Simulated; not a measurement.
# Rh12P8Mg2, r2SCAN: a self-consistent calculation at fixed positions

Program: an electronic-structure code (development build), plane waves with its own PAW datasets. The cell is disordered. It was generated, and needn't be a real material.

## Input

Lengths are in Å, energies in eV and positions fractional. Keys for the starting density, mixing and convergence are left out.

```yaml
crystal:
  lattice:
    - [7.235127, 0.263225, -0.088057]
    - [-0.423691, 6.657774, 0.650915]
    - [0.794727, 1.330933, 6.49451]
  atoms:
    - { symbol: Rh, position: [0.159942, 0.33117, 0.963881] }
    - { symbol: Rh, position: [0.727381, 0.588407, 0.400252] }
    - { symbol: Rh, position: [0.535837, 0.965076, 0.809548] }
    - { symbol: Rh, position: [0.45736, 0.572464, 0.877258] }
    - { symbol: Rh, position: [0.021701, 0.232335, 0.350407] }
    - { symbol: Rh, position: [0.310936, 0.513978, 0.259581] }
    - { symbol: Rh, position: [0.881965, 0.114104, 0.916999] }
    - { symbol: Rh, position: [0.454957, 0.15619, 0.086175] }
    - { symbol: Rh, position: [0.373901, 0.333345, 0.632109] }
    - { symbol: Rh, position: [0.025156, 0.454743, 0.607115] }
    - { symbol: Rh, position: [0.741443, 0.392627, 0.073273] }
    - { symbol: Rh, position: [0.66906, 0.160898, 0.444916] }
    - { symbol: P, position: [0.068985, 0.96015, 0.179921] }
    - { symbol: P, position: [0.223191, 0.884185, 0.922122] }
    - { symbol: Mg, position: [0.255243, 0.001673, 0.55289] }
    - { symbol: Mg, position: [0.00731, 0.622997, 0.120759] }
    - { symbol: P, position: [0.726803, 0.752111, 0.018275] }
    - { symbol: P, position: [0.972766, 0.84306, 0.779022] }
    - { symbol: P, position: [0.687934, 0.939405, 0.229284] }
    - { symbol: P, position: [0.677143, 0.320391, 0.718741] }
    - { symbol: P, position: [0.773313, 0.622663, 0.733599] }
    - { symbol: P, position: [0.88814, 0.878648, 0.471495] }
kpoints:
  mp_grid: { grid: [3, 3, 3], shift: [0.5, 0.0, 0.0] }
magnetization:
  spin_polarized: false
scf:
  occupations: { method: fermi_dirac }
  lower_state_search: "off"
hamiltonian:
  pseudopotentials: { kind: paw }
  xc: r2scan
basis:
  ecutwfc: 500
```

## Result

- Free energy: -86902.1875 eV per cell, -3950.0994 eV per atom (its zero depends on the PAW datasets)
- Energy extrapolated to zero smearing: -86901.8810 eV per cell
- Valence electrons: 264
- k-points at the start of the run: 14
- Spin: not polarised

Electrons near each atom are the smooth valence density's integral over a sphere (radii in Å: Rh 1.40, P 1.39, Mg 1.40). The spheres may overlap, only waves up to 11 Å⁻¹ are summed, and the values aren't ionic charges.

| Atom | Electrons |
|---|---|
| Rh 1 | 16.55 |
| Rh 2 | 16.75 |
| Rh 3 | 16.77 |
| Rh 4 | 16.52 |
| Rh 5 | 16.60 |
| Rh 6 | 16.19 |
| Rh 7 | 16.90 |
| Rh 8 | 16.41 |
| Rh 9 | 16.47 |
| Rh 10 | 16.42 |
| Rh 11 | 16.76 |
| Rh 12 | 16.70 |
| P 13 | 5.34 |
| P 14 | 5.24 |
| Mg 15 | 9.29 |
| Mg 16 | 9.97 |
| P 17 | 5.72 |
| P 18 | 5.71 |
| P 19 | 5.47 |
| P 20 | 5.56 |
| P 21 | 6.03 |
| P 22 | 5.70 |

Long-wave Fourier components of the smooth valence density, as the integral over the cell of the density times exp(-iG·r), in electrons:

| h k l | d, Å | Re | Im |
|---|---|---|---|
| 1 0 0 | 7.178 | -4.63 | 10.5 |
| 0 1 0 | 6.412 | -25.3 | -51.1 |
| 0 0 1 | 6.348 | 15.7 | 1.90 |
| 0 1 1 | 5.354 | -0.93 | 13.4 |
| 1 0 1 | 5.089 | -0.69 | -18.0 |
| 1 -1 0 | 4.941 | 0.22 | 13.4 |
| 1 1 0 | 4.637 | -15.7 | 6.59 |
| 1 0 -1 | 4.480 | -16.5 | 11.2 |
| 1 1 1 | 4.408 | 9.27 | -5.21 |
| 1 -1 -1 | 4.184 | 7.41 | 8.75 |
| 0 1 -1 | 3.971 | 6.44 | -11.0 |
| 1 -1 1 | 3.666 | -8.26 | 10.3 |
| 2 0 0 | 3.589 | 6.14 | 3.79 |
| 1 1 -1 | 3.312 | 7.86 | 10.4 |

This state isn't known to be the ground state.
